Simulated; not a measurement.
# Nb6Ga4, a composed functional +U: a self-consistent calculation at fixed positions

Program: an electronic-structure code (development build), plane waves with its own PAW datasets. The cell matches entry 1523839 of the Crystallography Open Database, at 1.014 times its volume per atom.

## Input

Lengths are in Å, energies in eV and positions fractional. Keys for the starting density, mixing and convergence are left out.

```yaml
crystal:
  lattice:
    - [6.954237, 0.0, 0.0]
    - [0.0, 6.954237, 0.0]
    - [0.0, 0.0, 3.5163]
  atoms:
    - { symbol: Nb, position: [0.18, 0.68, 0.5] }
    - { symbol: Nb, position: [0.32, 0.18, 0.5] }
    - { symbol: Nb, position: [0.82, 0.32, 0.5] }
    - { symbol: Nb, position: [0.68, 0.82, 0.5] }
    - { symbol: Ga, position: [0.38, 0.88, 0.0] }
    - { symbol: Ga, position: [0.12, 0.38, 0.0] }
    - { symbol: Ga, position: [0.62, 0.12, 0.0] }
    - { symbol: Ga, position: [0.88, 0.62, 0.0] }
    - { symbol: Nb, position: [0.0, 0.0, 0.0] }
    - { symbol: Nb, position: [0.5, 0.5, 0.0] }
kpoints:
  mp_grid: { grid: [3, 3, 5], shift: [0.0, 0.0, 0.0] }
magnetization:
  spin_polarized: false
scf:
  occupations: { method: fermi_dirac }
  lower_state_search: "off"
hamiltonian:
  pseudopotentials: { kind: paw }
  xc: { exchange: r2scan, correlation: pbe }
  hubbard:
    projectors: all-electron-ortho-atomic
    sites: [{ species: Nb, l: d, u_eff: 1.33 }]
basis:
  ecutwfc: 500
```

## Result

- Free energy: -42531.8378 eV per cell, -4253.1838 eV per atom (its zero depends on the PAW datasets)
- Energy extrapolated to zero smearing: -42531.7694 eV per cell
- Valence electrons: 130
- k-points at the start of the run: 9
- Spin: not polarised

Electrons near each atom are the smooth valence density's integral over a sphere (radii in Å: Nb 1.40, Ga 1.40). The spheres may overlap, only waves up to 11 Å⁻¹ are summed, and the values aren't ionic charges.

| Atom | Electrons |
|---|---|
| Nb 1 | 11.25 |
| Nb 2 | 11.25 |
| Nb 3 | 11.25 |
| Nb 4 | 11.25 |
| Ga 5 | 12.68 |
| Ga 6 | 12.68 |
| Ga 7 | 12.68 |
| Ga 8 | 12.68 |
| Nb 9 | 11.13 |
| Nb 10 | 11.13 |

Eigenvalues of the Hubbard occupation matrices (for one spin):

- Nb 1 4d: 0.35 0.38 0.46 0.46 0.51
- Nb 2 4d: 0.35 0.38 0.46 0.46 0.51
- Nb 3 4d: 0.35 0.38 0.46 0.46 0.51
- Nb 4 4d: 0.35 0.38 0.46 0.46 0.51
- Nb 9 4d: 0.31 0.33 0.47 0.48 0.48
- Nb 10 4d: 0.31 0.33 0.47 0.48 0.48

Long-wave Fourier components of the smooth valence density, as its integral over the cell times exp(-iG·r), in electrons:

| h k l | d, Å | Re | Im |
|---|---|---|---|
| 1 1 0 | 4.917 | -10.9 | 0.00 |
| 1 -1 0 | 4.917 | -10.9 | 0.00 |
| 0 0 1 | 3.516 | 23.6 | 0.00 |
| 0 2 0 | 3.477 | -1.86 | 0.00 |
| 2 0 0 | 3.477 | -1.86 | 0.00 |
| 1 2 0 | 3.110 | 5.91 | 0.00 |
| 1 -2 0 | 3.110 | -5.91 | 0.00 |
| 2 1 0 | 3.110 | -5.91 | 0.00 |
| 2 -1 0 | 3.110 | 5.91 | 0.00 |
| 1 1 1 | 2.860 | -1.64 | 0.00 |
| 1 1 -1 | 2.860 | -1.64 | 0.00 |
| 1 -1 1 | 2.860 | -1.64 | 0.00 |
| 1 -1 -1 | 2.860 | -1.64 | 0.00 |
| 0 2 1 | 2.472 | 25.6 | 0.00 |

This state isn't known to be the ground state.
